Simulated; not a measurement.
# Ba2O6MnW, a composed functional: a self-consistent calculation at fixed positions

Program: an electronic-structure code (development build), plane waves with its own PAW datasets. The cell is strained, with displaced atoms. It was generated, and needn't be a real material.

## Input

Lengths are in Å, energies in eV and positions fractional. Keys for the starting density, mixing and convergence are left out.

```yaml
crystal:
  lattice:
    - [-0.280961, 4.069303, 4.063077]
    - [4.014163, -0.160562, 3.942677]
    - [4.131327, 4.066068, -0.277726]
  atoms:
    - { symbol: Ba, position: [0.278695, 0.243778, 0.23417] }
    - { symbol: Ba, position: [0.729046, 0.799957, 0.701898] }
    - { symbol: O, position: [0.815983, 0.253777, 0.186418] }
    - { symbol: O, position: [0.258689, 0.701798, 0.256958] }
    - { symbol: O, position: [0.262237, 0.770833, 0.740886] }
    - { symbol: O, position: [0.753317, 0.280953, 0.766696] }
    - { symbol: O, position: [0.237926, 0.236825, 0.732907] }
    - { symbol: O, position: [0.797236, 0.744434, 0.273484] }
    - { symbol: Mn, position: [0.026451, 0.952217, 0.079061] }
    - { symbol: W, position: [0.45398, 0.450352, 0.528453] }
kpoints:
  mp_grid: { grid: [4, 4, 4], shift: [0.0, 0.5, 0.0] }
magnetization:
  spin_polarized: false
scf:
  occupations: { method: fermi_dirac }
  lower_state_search: "off"
hamiltonian:
  pseudopotentials: { kind: paw }
  xc: { exchange: r2scan, correlation: pbe }
basis:
  ecutwfc: 500
```

## Result

- Free energy: -29641.3665 eV per cell, -2964.1367 eV per atom (its zero depends on the PAW datasets)
- Energy extrapolated to zero smearing: -29641.2606 eV per cell
- Valence electrons: 85
- k-points at the start of the run: 32
- Spin: not polarised

Electrons near each atom are the smooth valence density's integral over a sphere (radii in Å: Ba 1.40, O 0.95, Mn 1.40, W 1.40). The spheres may overlap, only waves up to 11 Å⁻¹ are summed, and the values aren't ionic charges.

| Atom | Electrons |
|---|---|
| Ba 1 | 7.41 |
| Ba 2 | 7.44 |
| O 3 | 5.67 |
| O 4 | 5.84 |
| O 5 | 5.60 |
| O 6 | 5.57 |
| O 7 | 5.80 |
| O 8 | 5.69 |
| Mn 9 | 15.75 |
| W 10 | 12.68 |

Long-wave Fourier components of the smooth valence density, as the integral over the cell of the density times exp(-iG·r), in electrons:

| h k l | d, Å | Re | Im |
|---|---|---|---|
| 1 0 0 | 4.959 | 4.15 | -5.45 |
| 0 0 1 | 4.958 | 0.28 | -3.95 |
| 0 1 0 | 4.776 | 2.52 | 0.13 |
| 1 1 1 | 4.535 | 10.4 | -8.64 |
| 0 1 1 | 4.196 | 20.6 | -3.18 |
| 1 0 1 | 4.143 | 18.4 | -8.55 |
| 1 1 0 | 4.125 | 18.9 | 6.15 |
| 1 0 -1 | 3.094 | 15.8 | 10.5 |
| 1 -1 0 | 3.012 | 14.2 | -3.30 |
| 0 1 -1 | 2.985 | 10.4 | 4.12 |
| 1 1 2 | 2.888 | 10.1 | -5.27 |
| 2 1 1 | 2.865 | 12.0 | -1.11 |
| 1 2 1 | 2.810 | 11.6 | 4.89 |
| 1 -1 -1 | 2.615 | -0.37 | 0.46 |

This state isn't known to be the ground state. Spin polarisation was switched off, and a magnetic state may lie much lower.
